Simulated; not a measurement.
# TmB2Ru3, r2SCAN: a self-consistent calculation at fixed positions

Program: an electronic-structure code (development build), plane waves with its own PAW datasets. The cell is a known structure type with other elements put in, at an estimated volume. It was generated, and needn't be a real material.

## Input

Lengths are in Å, energies in eV and positions fractional. Keys for the starting density, mixing and convergence are left out.

```yaml
crystal:
  lattice:
    - [2.687778, 4.655364, 0.0]
    - [-2.687778, 4.655364, 0.0]
    - [0.0, 0.0, 2.967079]
  atoms:
    - { symbol: Tm, position: [0.0, 0.0, 0.0] }
    - { symbol: B, position: [0.3333, 0.3334, 0.0] }
    - { symbol: B, position: [0.6666, 0.6667, 0.0] }
    - { symbol: Ru, position: [0.5, 0.5, 0.5] }
    - { symbol: Ru, position: [0.5, 0.0, 0.5] }
    - { symbol: Ru, position: [0.0, 0.5, 0.5] }
kpoints:
  mp_grid: { grid: [4, 4, 6], shift: [0.0, 0.0, 0.0] }
magnetization:
  spin_polarized: false
scf:
  occupations: { method: methfessel_paxton, width: 0.0163 }
  lower_state_search: standard
hamiltonian:
  pseudopotentials: { kind: paw }
  xc: r2scan
basis:
  ecutwfc: 500
```

## Result

- Free energy: -30909.5617 eV per cell, -5151.5936 eV per atom (its zero depends on the PAW datasets)
- Energy extrapolated to zero smearing: -30909.5615 eV per cell
- Valence electrons: 77
- k-points at the start of the run: 28
- Spin: not polarised

Electrons near each atom are the smooth valence density's integral over a sphere (radii in Å: Tm 1.40, B 1.15, Ru 1.40). The spheres may overlap, only waves up to 11 Å⁻¹ are summed, and the values aren't ionic charges.

| Atom | Electrons |
|---|---|
| Tm 1 | 21.01 |
| B 2 | 3.31 |
| B 3 | 3.31 |
| Ru 4 | 15.72 |
| Ru 5 | 15.72 |
| Ru 6 | 15.72 |

Long-wave Fourier components of the smooth valence density, as its integral over the cell times exp(-iG·r), in electrons:

| h k l | d, Å | Re | Im |
|---|---|---|---|
| 0 1 0 | 4.655 | 4.18 | 0.00 |
| 1 0 0 | 4.655 | 4.18 | 0.00 |
| 1 1 0 | 4.655 | 4.18 | 0.00 |
| 0 0 1 | 2.967 | -10.3 | 0.00 |
| 1 -1 0 | 2.688 | 8.16 | 0.00 |
| 1 2 0 | 2.688 | 8.16 | 0.00 |
| 2 1 0 | 2.688 | 8.16 | 0.00 |
| 0 1 1 | 2.502 | 21.0 | 0.00 |
| 0 1 -1 | 2.502 | 21.0 | 0.00 |
| 1 0 1 | 2.502 | 21.0 | 0.00 |
| 1 0 -1 | 2.502 | 21.0 | 0.00 |
| 1 1 1 | 2.502 | 21.0 | 0.00 |
| 1 1 -1 | 2.502 | 21.0 | 0.00 |
| 0 2 0 | 2.328 | 34.1 | 0.00 |

This state isn't known to be the ground state.
